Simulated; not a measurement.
# F6YN2Sr, PBE: a self-consistent calculation at fixed positions

Program: an electronic-structure code (development build), plane waves with its own PAW datasets. The cell is a known structure type with other elements put in, at an estimated volume. It was generated, and needn't be a real material.

## Input

Lengths are in Å, energies in eV and positions fractional. Keys for the starting density, mixing and convergence are left out.

```yaml
crystal:
  lattice:
    - [0.0, 4.003478, 4.003478]
    - [4.003478, 0.0, 4.003478]
    - [4.003478, 4.003478, 0.0]
  atoms:
    - { symbol: F, position: [0.75, 0.25, 0.25] }
    - { symbol: F, position: [0.25, 0.75, 0.25] }
    - { symbol: F, position: [0.25, 0.75, 0.75] }
    - { symbol: F, position: [0.75, 0.25, 0.75] }
    - { symbol: F, position: [0.25, 0.25, 0.75] }
    - { symbol: F, position: [0.75, 0.75, 0.25] }
    - { symbol: "Y", position: [0.0, 0.0, 0.0] }
    - { symbol: "N", position: [0.25, 0.25, 0.25] }
    - { symbol: "N", position: [0.75, 0.75, 0.75] }
    - { symbol: Sr, position: [0.5, 0.5, 0.5] }
kpoints:
  mp_grid: { grid: [4, 4, 4], shift: [0.0, 0.0, 0.0] }
magnetization:
  spin_polarized: false
scf:
  occupations: { method: methfessel_paxton, width: 0.0218 }
  lower_state_search: "off"
hamiltonian:
  pseudopotentials: { kind: paw }
  xc: pbe
total_charge: -1
basis:
  ecutwfc: 420
```

## Result

- Free energy: -12995.9038 eV per cell, -1299.5904 eV per atom (its zero depends on the PAW datasets)
- Energy extrapolated to zero smearing: -12995.9032 eV per cell
- Valence electrons: 74
- k-points at the start of the run: 8
- Spin: not polarised

Electrons near each atom are the smooth valence density's integral over a sphere (radii in Å: F 0.96, Y 1.40, N 1.02, Sr 1.40). The spheres may overlap, only waves up to 11 Å⁻¹ are summed, and the values aren't ionic charges.

| Atom | Electrons |
|---|---|
| F 1 | 6.84 |
| F 2 | 6.84 |
| F 3 | 6.84 |
| F 4 | 6.84 |
| F 5 | 6.84 |
| F 6 | 6.84 |
| Y 7 | 9.98 |
| N 8 | 4.10 |
| N 9 | 4.10 |
| Sr 10 | 9.42 |

Long-wave Fourier components of the smooth valence density, as its integral over the cell times exp(-iG·r), in electrons:

| h k l | d, Å | Re | Im |
|---|---|---|---|
| 0 0 1 | 4.623 | 0.64 | 0.00 |
| 0 1 0 | 4.623 | 0.64 | 0.00 |
| 1 0 0 | 4.623 | 0.64 | 0.00 |
| 1 1 1 | 4.623 | 0.64 | 0.00 |
| 0 1 1 | 4.003 | 17.9 | 0.00 |
| 1 0 1 | 4.003 | 17.9 | 0.00 |
| 1 1 0 | 4.003 | 17.9 | 0.00 |
| 1 2 1 | 2.831 | 4.83 | 0.00 |
| 2 1 1 | 2.831 | 4.83 | 0.00 |
| 0 1 -1 | 2.831 | 4.83 | 0.00 |
| 1 0 -1 | 2.831 | 4.83 | 0.00 |
| 1 1 2 | 2.831 | 4.83 | 0.00 |
| 1 -1 0 | 2.831 | 4.83 | 0.00 |
| 0 1 2 | 2.414 | 0.53 | 0.00 |

This state isn't known to be the ground state.
